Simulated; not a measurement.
# Ba3MgNb2C9, revPBE: a self-consistent calculation at fixed positions

Program: an electronic-structure code (development build), plane waves with its own PAW datasets. The cell is a known structure type with other elements put in, then strained and with its atoms displaced. It was generated, and needn't be a real material.

## Input

Lengths are in Å, energies in eV and positions fractional. Keys for the starting density, mixing and convergence are left out.

```yaml
crystal:
  lattice:
    - [5.858817, 0.215537, 0.055638]
    - [-2.742748, 4.995879, -0.06657]
    - [0.068279, -0.054912, 7.146538]
  atoms:
    - { symbol: Ba, position: [0.338027, 0.674854, 0.655858] }
    - { symbol: Ba, position: [0.649933, 0.337932, 0.355] }
    - { symbol: Ba, position: [0.976217, 0.952355, 0.987512] }
    - { symbol: Mg, position: [0.043171, 0.037752, 0.480062] }
    - { symbol: Nb, position: [0.362765, 0.672471, 0.168192] }
    - { symbol: Nb, position: [0.68509, 0.340465, 0.800968] }
    - { symbol: C, position: [0.477986, 0.969326, 8.0e-06] }
    - { symbol: C, position: [0.992675, 0.476705, 0.984466] }
    - { symbol: C, position: [0.52085, 0.486677, 0.994242] }
    - { symbol: C, position: [0.175335, 0.327751, 0.356938] }
    - { symbol: C, position: [0.679744, 0.817537, 0.350308] }
    - { symbol: C, position: [0.195618, 0.887841, 0.357513] }
    - { symbol: C, position: [0.338697, 0.187844, 0.686014] }
    - { symbol: C, position: [0.844225, 0.666319, 0.66072] }
    - { symbol: C, position: [0.819569, 0.133318, 0.649095] }
kpoints:
  mp_grid: { grid: [4, 4, 3], shift: [0.0, 0.0, 0.5] }
magnetization:
  spin_polarized: false
scf:
  occupations: { method: cold, width: 0.0291 }
  lower_state_search: "off"
hamiltonian:
  pseudopotentials: { kind: paw }
  xc: revpbe
basis:
  ecutwfc: 420
```

## Result

- Free energy: -31150.4531 eV per cell, -2076.6969 eV per atom (its zero depends on the PAW datasets)
- Energy extrapolated to zero smearing: -31150.4533 eV per cell
- Valence electrons: 102
- k-points at the start of the run: 26
- Spin: not polarised

Electrons near each atom are the smooth valence density's integral over a sphere (radii in Å: Ba 1.40, Mg 1.40, Nb 1.40, C 1.06). The spheres may overlap, only waves up to 11 Å⁻¹ are summed, and the values aren't ionic charges.

| Atom | Electrons |
|---|---|
| Ba 1 | 7.54 |
| Ba 2 | 7.56 |
| Ba 3 | 7.52 |
| Mg 4 | 11.06 |
| Nb 5 | 11.94 |
| Nb 6 | 12.44 |
| C 7 | 3.57 |
| C 8 | 3.47 |
| C 9 | 3.63 |
| C 10 | 3.56 |
| C 11 | 3.48 |
| C 12 | 3.54 |
| C 13 | 3.55 |
| C 14 | 3.59 |
| C 15 | 3.57 |

Long-wave Fourier components of the smooth valence density, as its integral over the cell times exp(-iG·r), in electrons:

| h k l | d, Å | Re | Im |
|---|---|---|---|
| 0 0 1 | 7.145 | -2.75 | 1.93 |
| 1 0 0 | 5.239 | -3.74 | 0.00 |
| 0 1 0 | 5.093 | -1.07 | 0.03 |
| 1 -1 0 | 4.917 | 1.58 | -1.40 |
| 1 0 1 | 4.244 | -18.4 | 3.90 |
| 1 0 -1 | 4.206 | 3.40 | 0.46 |
| 0 1 -1 | 4.179 | -18.1 | 7.04 |
| 0 1 1 | 4.115 | 1.61 | 2.90 |
| 1 -1 1 | 4.098 | 1.99 | -2.54 |
| 1 -1 -1 | 4.005 | -18.6 | 4.85 |
| 0 0 2 | 3.572 | 0.74 | 2.40 |
| 1 1 0 | 3.034 | 22.9 | -6.03 |
| 1 0 2 | 2.965 | 4.59 | 1.00 |
| 0 1 -2 | 2.947 | 0.72 | -1.34 |

This state isn't known to be the ground state.
